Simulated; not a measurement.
# Ge2, PBE: a self-consistent calculation at fixed positions

Program: an electronic-structure code (development build), plane waves with its own PAW datasets. The system is an isolated atom, molecule or cluster in a periodic box.

## Input

Lengths are in Å, energies in eV and positions fractional. Keys for the starting density, mixing and convergence are left out.

```yaml
crystal:
  lattice:
    - [13.98255, 0.0, 0.0]
    - [0.0, 11.914272, 0.0]
    - [0.0, 0.0, 13.367786]
  atoms:
    - { symbol: Ge, position: [0.590635295, 0.527032109, 0.430175841], spin: 2.0 }
    - { symbol: Ge, position: [0.409364705, 0.472967891, 0.569824159], spin: 2.0 }
kpoints:
  mp_grid: { grid: [1, 1, 1], shift: [0.0, 0.0, 0.0] }
magnetization:
  spin_polarized: true
scf:
  occupations: { method: fermi_dirac }
hamiltonian:
  pseudopotentials: { kind: paw }
  xc: pbe
basis:
  ecutwfc: 420
```

## Result

- Free energy: -8584.3082 eV per cell, -4292.1541 eV per atom (its zero depends on the PAW datasets)
- Energy extrapolated to zero smearing: -8584.2744 eV per cell
- Valence electrons: 28
- k-points at the start of the run: 1
- Spin: collinear
- Total spin moment of the cell: about 2.1 μB

Electrons near each atom are the smooth valence density's integral over a sphere (radii in Å: Ge 1.40). The spheres may overlap, only waves up to 11 Å⁻¹ are summed, and the values aren't ionic charges. The spin moments are the program's own, from other spheres that don't overlap.

| Atom | Electrons | Spin moment, μB |
|---|---|---|
| Ge 1 | 12.32 | 0.53 |
| Ge 2 | 12.32 | 0.53 |

Long-wave Fourier components of the smooth valence density, as its integral over the cell times exp(-iG·r), in electrons:

| h k l | d, Å | Re | Im |
|---|---|---|---|
| 1 0 0 | 13.983 | -23.0 | 0.00 |
| 0 0 1 | 13.368 | -24.7 | 0.00 |
| 0 1 0 | 11.914 | -26.7 | 0.00 |
| 1 0 1 | 9.662 | 26.5 | 0.00 |
| 1 0 -1 | 9.662 | 14.2 | 0.00 |
| 1 1 0 | 9.069 | 19.6 | 0.00 |
| 1 -1 0 | 9.069 | 24.4 | 0.00 |
| 0 1 1 | 8.894 | 25.5 | 0.00 |
| 0 1 -1 | 8.894 | 21.7 | 0.00 |
| 1 1 1 | 7.505 | -24.7 | 0.00 |
| 1 1 -1 | 7.505 | -9.94 | 0.00 |
| 1 -1 1 | 7.505 | -25.9 | 0.00 |
| 1 -1 -1 | 7.505 | -17.3 | 0.00 |
| 2 0 0 | 6.991 | 10.7 | 0.00 |

This state isn't known to be the ground state.
